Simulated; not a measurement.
# Si2Ni2Yb, PBE: a self-consistent calculation at fixed positions

Program: an electronic-structure code (development build), plane waves with its own PAW datasets. The cell is a known structure type with other elements put in, at an estimated volume. It was generated, and needn't be a real material.

## Input

Lengths are in Å, energies in eV and positions fractional. Keys for the starting density, mixing and convergence are left out.

```yaml
crystal:
  lattice:
    - [0.0, 3.884938, 0.0]
    - [3.884938, 0.0, 0.0]
    - [1.942469, 1.942469, -4.72311]
  atoms:
    - { symbol: Si, position: [0.375, 0.375, 0.25] }
    - { symbol: Si, position: [0.625, 0.625, 0.75] }
    - { symbol: Ni, position: [0.75, 0.25, 0.5] }
    - { symbol: Ni, position: [0.25, 0.75, 0.5] }
    - { symbol: Yb, position: [0.0, 0.0, 0.0] }
kpoints:
  mp_grid: { grid: [5, 5, 4], shift: [0.5, 0.5, 0.5] }
magnetization:
  spin_polarized: false
scf:
  occupations: { method: cold, width: 0.0694 }
  lower_state_search: "off"
hamiltonian:
  pseudopotentials: { kind: paw }
  xc: pbe
basis:
  ecutwfc: 420
```

## Result

- Free energy: -26749.6905 eV per cell, -5349.9381 eV per atom (its zero depends on the PAW datasets)
- Energy extrapolated to zero smearing: -26749.6914 eV per cell
- Valence electrons: 68
- k-points at the start of the run: 30
- Spin: not polarised

Electrons near each atom are the smooth valence density's integral over a sphere (radii in Å: Si 1.40, Ni 1.38, Yb 1.40). The spheres may overlap, only waves up to 11 Å⁻¹ are summed, and the values aren't ionic charges.

| Atom | Electrons |
|---|---|
| Si 1 | 3.86 |
| Si 2 | 3.86 |
| Ni 3 | 18.15 |
| Ni 4 | 18.15 |
| Yb 5 | 22.15 |

Long-wave Fourier components of the smooth valence density, as its integral over the cell times exp(-iG·r), in electrons:

| h k l | d, Å | Re | Im |
|---|---|---|---|
| 0 0 1 | 4.723 | -11.7 | 0.00 |
| 0 1 0 | 3.593 | 15.7 | 0.00 |
| 0 1 1 | 3.593 | 15.7 | 0.00 |
| 1 0 0 | 3.593 | 15.7 | 0.00 |
| 1 0 1 | 3.593 | 15.7 | 0.00 |
| 1 1 1 | 2.747 | -8.91 | 0.00 |
| 1 -1 0 | 2.747 | -8.91 | 0.00 |
| 0 1 2 | 2.446 | 14.9 | 0.00 |
| 0 1 -1 | 2.446 | 14.9 | 0.00 |
| 1 0 2 | 2.446 | 14.9 | 0.00 |
| 1 0 -1 | 2.446 | 14.9 | 0.00 |
| 1 1 0 | 2.375 | 37.7 | 0.00 |
| 1 1 2 | 2.375 | 37.7 | 0.00 |
| 1 -1 1 | 2.375 | 37.7 | 0.00 |

This state isn't known to be the ground state.
